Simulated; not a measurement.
# La2Pd2K2O6, r2SCAN: a self-consistent calculation at fixed positions

Program: an electronic-structure code (development build), plane waves with its own PAW datasets. The cell is strained, with displaced atoms. It was generated, and needn't be a real material.

## Input

Lengths are in Å, energies in eV and positions fractional. Keys for the starting density, mixing and convergence are left out.

```yaml
crystal:
  lattice:
    - [-0.001906, 4.105258, -0.00471]
    - [6.942302, -2.05584, 0.025302]
    - [2.051107, 0.007512, -7.242826]
  atoms:
    - { symbol: La, position: [0.653808, 0.30711, 0.916404] }
    - { symbol: La, position: [0.342264, 0.695773, 0.082902] }
    - { symbol: Pd, position: [0.980119, 0.003011, 0.231116] }
    - { symbol: Pd, position: [0.00377, 0.99855, 0.774703] }
    - { symbol: K, position: [0.344206, 0.722578, 0.552513] }
    - { symbol: K, position: [0.595229, 0.284012, 0.44381] }
    - { symbol: O, position: [0.819652, 0.666834, 0.867384] }
    - { symbol: O, position: [0.162126, 0.348332, 0.133751] }
    - { symbol: O, position: [0.500761, 0.989742, 0.79735] }
    - { symbol: O, position: [0.523578, 0.003691, 0.211435] }
    - { symbol: O, position: [0.140097, 0.291097, 0.711469] }
    - { symbol: O, position: [0.84793, 0.70702, 0.279761] }
kpoints:
  mp_grid: { grid: [5, 3, 3], shift: [0.0, 0.0, 0.0] }
magnetization:
  spin_polarized: false
scf:
  occupations: { method: methfessel_paxton, width: 0.0405 }
  lower_state_search: "off"
hamiltonian:
  pseudopotentials: { kind: paw }
  xc: r2scan
basis:
  ecutwfc: 500
```

## Result

- Free energy: -33006.9452 eV per cell, -2750.5788 eV per atom (its zero depends on the PAW datasets)
- Energy extrapolated to zero smearing: -33006.9452 eV per cell
- Valence electrons: 112
- k-points at the start of the run: 23
- Spin: not polarised

Electrons near each atom are the smooth valence density's integral over a sphere (radii in Å: La 1.40, Pd 1.40, K 1.40, O 0.95). The spheres may overlap, only waves up to 11 Å⁻¹ are summed, and the values aren't ionic charges.

| Atom | Electrons |
|---|---|
| La 1 | 8.12 |
| La 2 | 8.18 |
| Pd 3 | 17.52 |
| Pd 4 | 17.47 |
| K 5 | 7.85 |
| K 6 | 7.85 |
| O 7 | 5.62 |
| O 8 | 5.62 |
| O 9 | 5.68 |
| O 10 | 5.72 |
| O 11 | 5.65 |
| O 12 | 5.64 |

Long-wave Fourier components of the smooth valence density, as its integral over the cell times exp(-iG·r), in electrons:

| h k l | d, Å | Re | Im |
|---|---|---|---|
| 0 0 1 | 7.250 | 13.5 | -0.41 |
| 0 1 0 | 6.685 | 26.0 | 0.50 |
| 0 1 1 | 5.746 | 7.03 | 0.89 |
| 0 1 -1 | 4.364 | -2.35 | 0.20 |
| 1 -1 0 | 3.926 | 14.7 | 1.67 |
| 1 0 0 | 3.923 | 13.3 | 0.94 |
| 0 0 2 | 3.625 | -29.4 | 1.12 |
| 0 1 2 | 3.621 | -31.2 | 1.67 |
| 1 0 1 | 3.574 | 7.55 | 2.57 |
| 1 -1 -1 | 3.569 | 1.26 | 1.65 |
| 0 2 1 | 3.404 | 7.01 | -0.76 |
| 1 -1 1 | 3.346 | 5.58 | 1.54 |
| 0 2 0 | 3.342 | 4.59 | 0.97 |
| 1 0 -1 | 3.338 | 2.90 | 1.56 |

This state isn't known to be the ground state.
